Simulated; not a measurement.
# O2Pd2, r2SCAN with spin-orbit coupling: a self-consistent calculation at fixed positions

Program: an electronic-structure code (development build), plane waves with its own PAW datasets. The cell is strained, with displaced atoms. It was generated, and needn't be a real material.

## Input

Lengths are in Å, energies in eV and positions fractional. Keys for the starting density, mixing and convergence are left out.

```yaml
crystal:
  lattice:
    - [2.981831, 0.166241, 0.049563]
    - [0.166241, 3.120638, -0.018817]
    - [0.087146, -0.033085, 5.27523]
  atoms:
    - { symbol: O, position: [0.042252, 0.014375, 0.247711] }
    - { symbol: O, position: [0.998109, 0.990467, 0.757381] }
    - { symbol: Pd, position: [0.521067, 0.995097, 0.998906], spin: 1, spin_axis: [0.01652, -0.00627, 0.99984] }
    - { symbol: Pd, position: [0.008454, 0.49662, 0.490683], spin: 1, spin_axis: [0.01652, -0.00627, 0.99984] }
kpoints:
  mp_grid: { grid: [6, 6, 4], shift: [0.0, 0.5, 0.5] }
magnetization:
  noncollinear: true
  spin_orbit: true
scf:
  occupations: { method: fermi_dirac }
hamiltonian:
  pseudopotentials: { kind: paw_fr }
  xc: r2scan
basis:
  ecutwfc: 500
```

## Result

- Free energy: -15090.8473 eV per cell, -3772.7118 eV per atom (its zero depends on the PAW datasets)
- Energy extrapolated to zero smearing: -15090.8366 eV per cell
- Valence electrons: 48
- k-points at the start of the run: 144
- Spin: spinor wavefunctions, with every site's spin moment under 0.01 μB

Electrons near each atom are the smooth valence density's integral over a sphere (radii in Å: O 0.95, Pd 1.40). The spheres may overlap, only waves up to 11 Å⁻¹ are summed, and the values aren't ionic charges.

| Atom | Electrons |
|---|---|
| O 1 | 5.77 |
| O 2 | 5.74 |
| Pd 3 | 17.87 |
| Pd 4 | 17.48 |

Long-wave Fourier components of the smooth valence density, as the integral over the cell of the density times exp(-iG·r), in electrons:

| h k l | d, Å | Re | Im |
|---|---|---|---|
| 0 0 1 | 5.273 | 0.34 | -0.79 |
| 0 1 0 | 3.106 | 8.76 | -0.03 |
| 1 0 0 | 2.967 | 8.48 | -0.18 |
| 0 1 -1 | 2.694 | 22.0 | -0.15 |
| 0 1 1 | 2.659 | 20.5 | 1.23 |
| 0 0 2 | 2.636 | 12.8 | 1.63 |
| 1 0 1 | 2.625 | -21.4 | 1.38 |
| 1 0 -1 | 2.549 | -18.6 | 2.36 |
| 1 1 0 | 2.273 | -10.8 | 0.21 |
| 1 1 1 | 2.099 | -1.12 | 1.15 |
| 1 1 -1 | 2.076 | 1.51 | -0.05 |
| 1 -1 0 | 2.038 | -8.95 | 1.11 |
| 0 1 -2 | 2.025 | -6.13 | 0.77 |
| 1 0 2 | 2.005 | -6.02 | 2.32 |

This state isn't known to be the ground state.
